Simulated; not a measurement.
# Rh2Si2La, a composed functional: a self-consistent calculation at fixed positions

Program: an electronic-structure code (development build), plane waves with its own PAW datasets. The cell is a known structure type with other elements put in, at an estimated volume. It was generated, and needn't be a real material.

## Input

Lengths are in Å, energies in eV and positions fractional. Keys for the starting density, mixing and convergence are left out.

```yaml
crystal:
  lattice:
    - [0.0, 4.039681, 0.0]
    - [4.039681, 0.0, 0.0]
    - [2.019841, 2.019841, -4.979258]
  atoms:
    - { symbol: Rh, position: [0.75, 0.25, 0.5] }
    - { symbol: Rh, position: [0.25, 0.75, 0.5] }
    - { symbol: Si, position: [0.375, 0.375, 0.25] }
    - { symbol: Si, position: [0.625, 0.625, 0.75] }
    - { symbol: La, position: [0.0, 0.0, 0.0] }
kpoints:
  mp_grid: { grid: [3, 3, 2], shift: [0, 0, 0] }
magnetization:
  spin_polarized: false
scf:
  occupations: { method: fermi_dirac }
hamiltonian:
  pseudopotentials: { kind: paw }
  xc:
    exchange: pbe
    correlation: pbe
    exx: { coeff: 0.482, omega: 0.324 }
basis:
  ecutwfc: 420
```

## Result

The hybrid ran on the mesh above. Its free energy and density were then corrected to a 5×5×4 mesh, by adding the change that a PBE run showed between the two meshes.

- Free energy: -20352.1181 eV per cell, -4070.4236 eV per atom (its zero depends on the PAW datasets)
- Valence electrons: 53
- k-points at the start of the run: 8
- Spin: not polarised

Electrons near each atom are the smooth valence density's integral over a sphere (radii in Å: Rh 1.40, Si 1.40, La 1.40). The spheres may overlap, only waves up to 11 Å⁻¹ are summed, and the values aren't ionic charges.

| Atom | Electrons |
|---|---|
| Rh 1 | 16.73 |
| Rh 2 | 16.73 |
| Si 3 | 3.96 |
| Si 4 | 3.96 |
| La 5 | 8.26 |

Long-wave Fourier components of the smooth valence density, as its integral over the cell times exp(-iG·r), in electrons:

| h k l | d, Å | Re | Im |
|---|---|---|---|
| 0 0 1 | 4.979 | -21.2 | 0.00 |
| 0 1 0 | 3.743 | 3.03 | 0.00 |
| 0 1 1 | 3.743 | 3.03 | 0.00 |
| 1 0 0 | 3.743 | 3.03 | 0.00 |
| 1 0 1 | 3.743 | 3.03 | 0.00 |
| 1 1 1 | 2.857 | -15.2 | 0.00 |
| 1 -1 0 | 2.857 | -15.2 | 0.00 |
| 0 1 2 | 2.565 | 3.74 | 0.00 |
| 0 1 -1 | 2.565 | 3.74 | 0.00 |
| 1 0 2 | 2.565 | 3.74 | 0.00 |
| 1 0 -1 | 2.565 | 3.74 | 0.00 |
| 0 0 2 | 2.490 | 19.2 | 0.00 |
| 1 1 2 | 2.478 | 20.4 | 0.00 |
| 1 1 0 | 2.478 | 20.4 | 0.00 |

This state isn't known to be the ground state.
